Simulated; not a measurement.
# TlSe2Fe2, PBE with spin-orbit coupling: a self-consistent calculation at fixed positions

Program: an electronic-structure code (development build), plane waves with its own PAW datasets. The cell is a known structure type with other elements put in, at an estimated volume. It was generated, and needn't be a real material.

## Input

Lengths are in Å, energies in eV and positions fractional. Keys for the starting density, mixing and convergence are left out.

```yaml
crystal:
  lattice:
    - [0.0, 3.889109, 0.0]
    - [3.889109, 0.0, 0.0]
    - [1.944554, 1.944554, -6.821268]
  atoms:
    - { symbol: Tl, position: [0.0, 0.0, 0.0] }
    - { symbol: Se, position: [0.3537, 0.3537, 0.2926] }
    - { symbol: Se, position: [0.6463, 0.6463, 0.7074] }
    - { symbol: Fe, position: [0.75, 0.25, 0.5], spin: 4, spin_axis: [0.26439, 0.26439, -0.92746] }
    - { symbol: Fe, position: [0.25, 0.75, 0.5], spin: -4, spin_axis: [0.26439, 0.26439, -0.92746] }
kpoints:
  mp_grid: { grid: [5, 5, 3], shift: [0.5, 0.5, 0.0] }
magnetization:
  noncollinear: true
  spin_orbit: true
scf:
  occupations: { method: gaussian, width: 0.124 }
hamiltonian:
  pseudopotentials: { kind: paw_fr }
  xc: pbe
basis:
  ecutwfc: 420
```

## Result

- Free energy: -31380.7249 eV per cell, -6276.1450 eV per atom (its zero depends on the PAW datasets)
- Energy extrapolated to zero smearing: -31380.7168 eV per cell
- Valence electrons: 77
- k-points at the start of the run: 45
- Spin: spinor wavefunctions
- Total spin moment of the cell: about (0.0, 0.0, 0.0) μB

Electrons near each atom are the smooth valence density's integral over a sphere (radii in Å: Tl 1.40, Se 1.40, Fe 1.40). The spheres may overlap, only waves up to 11 Å⁻¹ are summed, and the values aren't ionic charges. The spin moments are the program's own, under a smooth weight round each atom that overlaps its neighbours', so an atom can show some of a neighbour's spin and they needn't add up to the total.

| Atom | Electrons | Spin moment (x, y, z), μB |
|---|---|---|
| Tl 1 | 11.14 | 0.00, 0.00, 0.00 |
| Se 2 | 15.21 | 0.00, 0.00, 0.00 |
| Se 3 | 15.21 | 0.00, 0.00, 0.00 |
| Fe 4 | 15.78 | -0.07, -0.07, -1.92 |
| Fe 5 | 15.78 | 0.07, 0.07, 1.92 |

Long-wave Fourier components of the smooth valence density, as its integral over the cell times exp(-iG·r), in electrons:

| h k l | d, Å | Re | Im |
|---|---|---|---|
| 0 0 1 | 6.821 | -26.2 | 0.00 |
| 0 1 0 | 3.740 | -6.48 | 0.00 |
| 1 0 0 | 3.740 | -6.48 | 0.00 |
| 0 1 1 | 3.740 | -6.48 | 0.00 |
| 1 0 1 | 3.740 | -6.48 | 0.00 |
| 0 0 2 | 3.411 | 12.1 | 0.00 |
| 0 1 -1 | 2.956 | 26.7 | 0.00 |
| 1 0 -1 | 2.956 | 26.7 | 0.00 |
| 0 1 2 | 2.956 | 26.7 | 0.00 |
| 1 0 2 | 2.956 | 26.7 | 0.00 |
| 1 -1 0 | 2.750 | 5.05 | 0.00 |
| 1 1 1 | 2.750 | 5.05 | 0.00 |
| 1 1 0 | 2.550 | 21.2 | 0.00 |
| 1 -1 1 | 2.550 | 21.2 | 0.00 |

This state isn't known to be the ground state.
